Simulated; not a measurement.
# SnI4, PBE: a self-consistent calculation at fixed positions

Program: an electronic-structure code (development build), plane waves with its own PAW datasets. The cell matches entry 1010043 of the Crystallography Open Database, at 0.986 times its volume per atom.

## Input

Lengths are in Å, energies in eV and positions fractional. Keys for the starting density, mixing and convergence are left out.

```yaml
crystal:
  lattice:
    - [6.091525, 0.0, 0.0]
    - [0.0, 6.091525, 0.0]
    - [0.0, 0.0, 6.091525]
  atoms:
    - { symbol: Sn, position: [0.0, 0.0, 0.0] }
    - { symbol: I, position: [0.25, 0.25, 0.25] }
    - { symbol: I, position: [0.75, 0.75, 0.25] }
    - { symbol: I, position: [0.25, 0.75, 0.75] }
    - { symbol: I, position: [0.75, 0.25, 0.75] }
kpoints:
  mp_grid: { grid: [3, 3, 3], shift: [0.5, 0.5, 0.5] }
magnetization:
  spin_polarized: false
scf:
  occupations: { method: fermi_dirac }
  lower_state_search: "off"
hamiltonian:
  pseudopotentials: { kind: paw }
  xc: pbe
basis:
  ecutwfc: 420
```

## Result

- Free energy: -36077.3168 eV per cell, -7215.4634 eV per atom (its zero depends on the PAW datasets)
- Energy extrapolated to zero smearing: -36077.3162 eV per cell
- Valence electrons: 82
- k-points at the start of the run: 4
- Spin: not polarised

Electrons near each atom are the smooth valence density's integral over a sphere (radii in Å: Sn 1.40, I 1.40). The spheres may overlap, only waves up to 11 Å⁻¹ are summed, and the values aren't ionic charges.

| Atom | Electrons |
|---|---|
| Sn 1 | 12.31 |
| I 2 | 15.11 |
| I 3 | 15.11 |
| I 4 | 15.11 |
| I 5 | 15.11 |

Long-wave Fourier components of the smooth valence density, as its integral over the cell times exp(-iG·r), in electrons:

| h k l | d, Å | Re | Im |
|---|---|---|---|
| 0 0 1 | 6.091 | 11.9 | 0.00 |
| 0 1 0 | 6.091 | 11.9 | 0.00 |
| 1 0 0 | 6.091 | 11.9 | 0.00 |
| 0 1 1 | 4.307 | 10.0 | 0.00 |
| 0 1 -1 | 4.307 | 10.0 | 0.00 |
| 1 0 1 | 4.307 | 10.0 | 0.00 |
| 1 0 -1 | 4.307 | 10.0 | 0.00 |
| 1 1 0 | 4.307 | 10.0 | 0.00 |
| 1 -1 0 | 4.307 | 10.0 | 0.00 |
| 1 1 1 | 3.517 | 9.16 | 45.8 |
| 1 1 -1 | 3.517 | 9.16 | -45.8 |
| 1 -1 1 | 3.517 | 9.16 | -45.8 |
| 1 -1 -1 | 3.517 | 9.16 | 45.8 |
| 0 0 2 | 3.046 | -32.7 | 0.00 |

This state isn't known to be the ground state.
